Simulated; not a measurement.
# Cr2O6Y2, PBE +U: a self-consistent calculation at fixed positions

Program: an electronic-structure code (development build), plane waves with its own PAW datasets. The cell is a known structure type with other elements put in, at an estimated volume. It was generated, and needn't be a real material.

## Input

Lengths are in Å, energies in eV and positions fractional. Keys for the starting density, mixing and convergence are left out.

```yaml
crystal:
  lattice:
    - [3.98806957, 0.0, 0.0]
    - [0.0, 3.98806957, 0.0]
    - [0.0, 0.0, 7.97613915]
  atoms:
    - { symbol: Cr, position: [0.0, 0.0, 0.0], spin: 3.0 }
    - { symbol: Cr, position: [0.0, 0.0, 0.5], spin: -3.0 }
    - { symbol: O, position: [0.5, 0.0, 0.0] }
    - { symbol: O, position: [0.5, 0.0, 0.5] }
    - { symbol: O, position: [0.0, 0.5, 0.0] }
    - { symbol: O, position: [0.0, 0.5, 0.5] }
    - { symbol: O, position: [0.0, 0.0, 0.25] }
    - { symbol: O, position: [0.0, 0.0, 0.75] }
    - { symbol: "Y", position: [0.5, 0.5, 0.25] }
    - { symbol: "Y", position: [0.5, 0.5, 0.75] }
kpoints:
  mp_grid: { grid: [5, 5, 3], shift: [0.0, 0.0, 0.5] }
magnetization:
  spin_polarized: true
scf:
  occupations: { method: fermi_dirac, width: 0.0616 }
hamiltonian:
  pseudopotentials: { kind: paw }
  xc: pbe
  hubbard:
    sites: [{ species: Cr, l: d, u_eff: 3.79 }]
    projectors: all-electron-ortho-atomic
basis:
  ecutwfc: 420
```

## Result

- Free energy: -17862.4630 eV per cell, -1786.2463 eV per atom (its zero depends on the PAW datasets)
- Energy extrapolated to zero smearing: -17862.4630 eV per cell
- Valence electrons: 86
- k-points at the start of the run: 12
- Spin: collinear
- Total spin moment of the cell: about 0.0 μB

Electrons near each atom are the smooth valence density's integral over a sphere (radii in Å: Cr 1.40, O 0.95, Y 1.40). The spheres may overlap, only waves up to 11 Å⁻¹ are summed, and the values aren't ionic charges. The spin moments are the program's own, from other spheres that don't overlap.

| Atom | Electrons | Spin moment, μB |
|---|---|---|
| Cr 1 | 13.99 | 2.43 |
| Cr 2 | 13.99 | -2.43 |
| O 3 | 5.67 | -0.01 |
| O 4 | 5.67 | 0.01 |
| O 5 | 5.67 | -0.01 |
| O 6 | 5.67 | 0.01 |
| O 7 | 5.67 | 0.00 |
| O 8 | 5.67 | 0.00 |
| Y 9 | 8.49 | 0.00 |
| Y 10 | 8.49 | 0.00 |

Long-wave Fourier components of the smooth valence density, as the integral over the cell of the density times exp(-iG·r), in electrons:

| h k l | d, Å | Re | Im |
|---|---|---|---|
| 0 0 2 | 3.988 | 18.5 | 0.00 |
| 0 1 0 | 3.988 | 18.5 | 0.00 |
| 1 0 0 | 3.988 | 18.5 | 0.00 |
| 0 1 2 | 2.820 | 18.6 | 0.00 |
| 0 1 -2 | 2.820 | 18.6 | 0.00 |
| 1 0 2 | 2.820 | 18.6 | 0.00 |
| 1 0 -2 | 2.820 | 18.6 | 0.00 |
| 1 1 0 | 2.820 | 18.6 | 0.00 |
| 1 -1 0 | 2.820 | 18.6 | 0.00 |
| 1 1 2 | 2.303 | -13.7 | 0.00 |
| 1 1 -2 | 2.303 | -13.7 | 0.00 |
| 1 -1 2 | 2.303 | -13.7 | 0.00 |
| 1 -1 -2 | 2.303 | -13.7 | 0.00 |
| 0 0 4 | 1.994 | 36.7 | 0.00 |

This state isn't known to be the ground state.
